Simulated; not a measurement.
# Mn2Si2Np, PBE: a self-consistent calculation at fixed positions

Program: an electronic-structure code (development build), plane waves with its own PAW datasets. The cell matches entry 1538024 of the Crystallography Open Database, at 1.032 times its volume per atom.

## Input

Lengths are in Å, energies in eV and positions fractional. Keys for the starting density, mixing and convergence are left out.

```yaml
crystal:
  lattice:
    - [0.0, 3.936002, 0.0]
    - [3.936002, 0.0, 0.0]
    - [1.968001, 1.968001, -4.819202]
  atoms:
    - { symbol: Mn, position: [0.75, 0.25, 0.5] }
    - { symbol: Mn, position: [0.25, 0.75, 0.5] }
    - { symbol: Si, position: [0.375, 0.375, 0.25] }
    - { symbol: Si, position: [0.625, 0.625, 0.75] }
    - { symbol: Np, position: [0.0, 0.0, 0.0] }
kpoints:
  mp_grid: { grid: [5, 5, 4], shift: [0.5, 0.5, 0.5] }
magnetization:
  spin_polarized: false
scf:
  occupations: { method: fermi_dirac }
  lower_state_search: "off"
hamiltonian:
  pseudopotentials: { kind: paw }
  xc: pbe
basis:
  ecutwfc: 420
```

## Result

- Free energy: -23635.0665 eV per cell, -4727.0133 eV per atom (its zero depends on the PAW datasets)
- Energy extrapolated to zero smearing: -23634.8820 eV per cell
- Valence electrons: 53
- k-points at the start of the run: 30
- Spin: not polarised

Electrons near each atom are the smooth valence density's integral over a sphere (radii in Å: Mn 1.40, Si 1.40, Np 1.40). The spheres may overlap, only waves up to 11 Å⁻¹ are summed, and the values aren't ionic charges.

| Atom | Electrons |
|---|---|
| Mn 1 | 15.08 |
| Mn 2 | 15.08 |
| Si 3 | 4.03 |
| Si 4 | 4.03 |
| Np 5 | 12.05 |

Long-wave Fourier components of the smooth valence density, as the integral over the cell of the density times exp(-iG·r), in electrons:

| h k l | d, Å | Re | Im |
|---|---|---|---|
| 0 0 1 | 4.819 | -15.3 | 0.00 |
| 0 1 0 | 3.644 | 5.84 | 0.00 |
| 0 1 1 | 3.644 | 5.84 | 0.00 |
| 1 0 0 | 3.644 | 5.84 | 0.00 |
| 1 0 1 | 3.644 | 5.84 | 0.00 |
| 1 1 1 | 2.783 | -12.4 | 0.00 |
| 1 -1 0 | 2.783 | -12.4 | 0.00 |
| 0 1 2 | 2.489 | 5.46 | 0.00 |
| 0 1 -1 | 2.489 | 5.46 | 0.00 |
| 1 0 2 | 2.489 | 5.46 | 0.00 |
| 1 0 -1 | 2.489 | 5.46 | 0.00 |
| 1 1 0 | 2.410 | 22.1 | 0.00 |
| 1 1 2 | 2.410 | 22.1 | 0.00 |
| 1 -1 1 | 2.410 | 22.1 | 0.00 |

This state isn't known to be the ground state. Spin polarisation was switched off, and a magnetic state may lie much lower.
